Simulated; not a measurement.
# TbS2Zr, r2SCAN: a self-consistent calculation at fixed positions

Program: an electronic-structure code (development build), plane waves with its own PAW datasets. The cell is a known structure type with other elements put in, at an estimated volume. It was generated, and needn't be a real material.

## Input

Lengths are in Å, energies in eV and positions fractional. Keys for the starting density, mixing and convergence are left out.

```yaml
crystal:
  lattice:
    - [1.822807, 3.157187, 0.0]
    - [-1.822807, 3.157187, 0.0]
    - [0.0, -2.104791, 6.91701]
  atoms:
    - { symbol: Tb, position: [0.5, 0.5, 0.5] }
    - { symbol: S, position: [0.2308, 0.2308, 0.6924] }
    - { symbol: S, position: [0.7692, 0.7692, 0.3076] }
    - { symbol: Zr, position: [0.0, 0.0, 0.0] }
kpoints:
  mp_grid: { grid: [6, 6, 3], shift: [0.5, 0.5, 0.0] }
magnetization:
  spin_polarized: false
scf:
  occupations: { method: fermi_dirac }
  lower_state_search: standard
hamiltonian:
  pseudopotentials: { kind: paw }
  xc: r2scan
basis:
  ecutwfc: 500
```

## Result

- Free energy: -15963.4937 eV per cell, -3990.8734 eV per atom (its zero depends on the PAW datasets)
- Energy extrapolated to zero smearing: -15963.4311 eV per cell
- Valence electrons: 43
- k-points at the start of the run: 33
- Spin: not polarised

Electrons near each atom are the smooth valence density's integral over a sphere (radii in Å: Tb 1.40, S 1.32, Zr 1.40). The spheres may overlap, only waves up to 11 Å⁻¹ are summed, and the values aren't ionic charges.

| Atom | Electrons |
|---|---|
| Tb 1 | 17.36 |
| S 2 | 5.65 |
| S 3 | 5.65 |
| Zr 4 | 9.73 |

Long-wave Fourier components of the smooth valence density, as its integral over the cell times exp(-iG·r), in electrons:

| h k l | d, Å | Re | Im |
|---|---|---|---|
| 0 0 1 | 6.917 | -10.4 | 0.00 |
| 0 0 2 | 3.458 | 14.9 | 0.00 |
| 0 1 0 | 3.121 | -5.29 | 0.00 |
| 1 1 -1 | 3.121 | -5.31 | 0.00 |
| 1 0 0 | 3.121 | -5.29 | 0.00 |
| 0 1 -1 | 3.020 | 12.3 | 0.00 |
| 1 1 0 | 3.020 | 12.3 | 0.00 |
| 1 0 -1 | 3.020 | 12.3 | 0.00 |
| 0 1 1 | 2.697 | 19.6 | 0.00 |
| 1 1 -2 | 2.697 | 19.5 | 0.00 |
| 1 0 1 | 2.697 | 19.6 | 0.00 |
| 0 1 -2 | 2.513 | -3.17 | 0.00 |
| 1 1 1 | 2.513 | -3.17 | 0.00 |
| 1 0 -2 | 2.513 | -3.17 | 0.00 |

This state isn't known to be the ground state.
